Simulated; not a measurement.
# Fe6Ga5GeSc, revPBE: a self-consistent calculation at fixed positions

Program: an electronic-structure code (development build), plane waves with its own PAW datasets. The cell is a crystal's, with a point defect. It was generated, and needn't be a real material.

## Input

Lengths are in Å, energies in eV and positions fractional. Keys for the starting density, mixing and convergence are left out.

```yaml
crystal:
  lattice:
    - [0.026549, -0.105927, 5.184346]
    - [4.274827, -4.15778, 2.705587]
    - [4.459695, 4.364729, -2.660901]
  atoms:
    - { symbol: Fe, position: [0.487626, 0.771183, 0.760783] }
    - { symbol: Fe, position: [0.487087, 0.237028, 0.240676] }
    - { symbol: Ga, position: [0.327039, 0.142769, 0.81949] }
    - { symbol: Ga, position: [0.671162, 0.825257, 0.172157] }
    - { symbol: Ge, position: [0.97193, 0.360022, 0.333295] }
    - { symbol: Ga, position: [0.001096, 0.663801, 0.664708] }
    - { symbol: Sc, position: [0.008005, 0.998624, 0.985057] }
    - { symbol: Ga, position: [0.36317, 0.627382, 0.33818] }
    - { symbol: Ga, position: [0.641327, 0.35624, 0.660888] }
    - { symbol: Fe, position: [0.492623, 0.996144, 0.480243] }
    - { symbol: Fe, position: [0.007135, 0.99888, 0.502531] }
    - { symbol: Fe, position: [0.499991, 0.49033, 0.990212] }
    - { symbol: Fe, position: [0.990512, 0.513204, 0.000735] }
kpoints:
  mp_grid: { grid: [4, 3, 3], shift: [0.0, 0.0, 0.0] }
magnetization:
  spin_polarized: false
scf:
  occupations: { method: gaussian, width: 0.0207 }
  lower_state_search: "off"
hamiltonian:
  pseudopotentials: { kind: paw }
  xc: revpbe
basis:
  ecutwfc: 420
```

## Result

- Free energy: -52276.2406 eV per cell, -4021.2493 eV per atom (its zero depends on the PAW datasets)
- Energy extrapolated to zero smearing: -52276.2361 eV per cell
- Valence electrons: 186
- k-points at the start of the run: 19
- Spin: not polarised

Electrons near each atom are the smooth valence density's integral over a sphere (radii in Å: Fe 1.40, Ga 1.40, Ge 1.40, Sc 1.40). The spheres may overlap, only waves up to 11 Å⁻¹ are summed, and the values aren't ionic charges.

| Atom | Electrons |
|---|---|
| Fe 1 | 16.02 |
| Fe 2 | 15.90 |
| Ga 3 | 12.31 |
| Ga 4 | 12.26 |
| Ge 5 | 12.95 |
| Ga 6 | 12.15 |
| Sc 7 | 9.43 |
| Ga 8 | 12.18 |
| Ga 9 | 12.17 |
| Fe 10 | 15.81 |
| Fe 11 | 15.84 |
| Fe 12 | 15.86 |
| Fe 13 | 15.87 |

Long-wave Fourier components of the smooth valence density, as its integral over the cell times exp(-iG·r), in electrons:

| h k l | d, Å | Re | Im |
|---|---|---|---|
| 0 0 1 | 6.207 | -2.91 | -0.44 |
| 0 1 0 | 5.910 | -4.25 | 1.62 |
| 1 1 -1 | 4.496 | -19.6 | -4.12 |
| 1 1 0 | 4.478 | -5.76 | -3.08 |
| 1 0 -1 | 4.432 | -6.80 | -0.62 |
| 0 1 1 | 4.363 | -39.2 | 4.47 |
| 1 0 0 | 4.329 | -20.7 | -0.91 |
| 0 1 -1 | 4.202 | -13.9 | -2.11 |
| 1 0 -2 | 3.156 | 6.75 | 4.46 |
| 1 1 -2 | 3.147 | -1.63 | 0.75 |
| 1 1 1 | 3.128 | 3.60 | 5.24 |
| 1 2 0 | 3.106 | -2.10 | -6.16 |
| 0 0 2 | 3.104 | 0.85 | 5.05 |
| 1 2 -1 | 3.082 | -5.23 | -1.70 |

This state isn't known to be the ground state.
